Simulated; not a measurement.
# CuOCs3, a composed functional: a self-consistent calculation at fixed positions

Program: an electronic-structure code (development build), plane waves with its own PAW datasets. The cell is a known structure type with other elements put in, at an estimated volume. It was generated, and needn't be a real material.

## Input

Lengths are in Å, energies in eV and positions fractional. Keys for the starting density, mixing and convergence are left out.

```yaml
crystal:
  lattice:
    - [5.6165389, 0.0, 0.0]
    - [0.0, 5.6165389, 0.0]
    - [0.0, 0.0, 5.6165389]
  atoms:
    - { symbol: Cu, position: [0.0, 0.0, 0.0], spin: 1.0 }
    - { symbol: O, position: [0.5, 0.5, 0.5], spin: 0.0 }
    - { symbol: Cs, position: [0.5, 0.5, 0.0], spin: 0.0 }
    - { symbol: Cs, position: [0.0, 0.5, 0.5], spin: 0.0 }
    - { symbol: Cs, position: [0.5, 0.0, 0.5], spin: 0.0 }
kpoints:
  mp_grid: { grid: [2, 2, 2], shift: [0, 0, 0] }
magnetization:
  spin_polarized: true
scf:
  occupations: { method: fermi_dirac }
hamiltonian:
  pseudopotentials: { kind: paw }
  xc:
    exchange: pbe
    correlation: pbe
    exx: { coeff: 0.473, omega: 0.198 }
basis:
  ecutwfc: 420
```

## Result

The hybrid ran on the mesh above. Its free energy and density were then corrected to a 3×3×3 mesh, by adding the change that a PBE run showed between the two meshes.

- Free energy: -24229.9368 eV per cell, -4845.9874 eV per atom (its zero depends on the PAW datasets)
- Valence electrons: 52
- k-points at the start of the run: 4
- Spin: collinear, with every site's spin moment under 0.01 μB

Electrons near each atom are the smooth valence density's integral over a sphere (radii in Å: Cu 1.40, O 0.95, Cs 1.40). The spheres may overlap, only waves up to 11 Å⁻¹ are summed, and the values aren't ionic charges.

| Atom | Electrons |
|---|---|
| Cu 1 | 18.17 |
| O 2 | 5.67 |
| Cs 3 | 6.72 |
| Cs 4 | 6.72 |
| Cs 5 | 6.72 |

Long-wave Fourier components of the smooth valence density, as its integral over the cell times exp(-iG·r), in electrons:

| h k l | d, Å | Re | Im |
|---|---|---|---|
| 0 0 1 | 5.617 | 5.10 | 0.00 |
| 0 1 0 | 5.617 | 5.10 | 0.00 |
| 1 0 0 | 5.617 | 5.10 | 0.00 |
| 0 1 1 | 3.971 | 17.3 | 0.00 |
| 0 1 -1 | 3.971 | 17.3 | 0.00 |
| 1 0 1 | 3.971 | 17.3 | 0.00 |
| 1 0 -1 | 3.971 | 17.3 | 0.00 |
| 1 1 0 | 3.971 | 17.3 | 0.00 |
| 1 -1 0 | 3.971 | 17.3 | 0.00 |
| 1 1 1 | 3.243 | 20.7 | 0.00 |
| 1 1 -1 | 3.243 | 20.7 | 0.00 |
| 1 -1 1 | 3.243 | 20.7 | 0.00 |
| 1 -1 -1 | 3.243 | 20.7 | 0.00 |
| 0 0 2 | 2.808 | 26.5 | 0.00 |

This state isn't known to be the ground state.
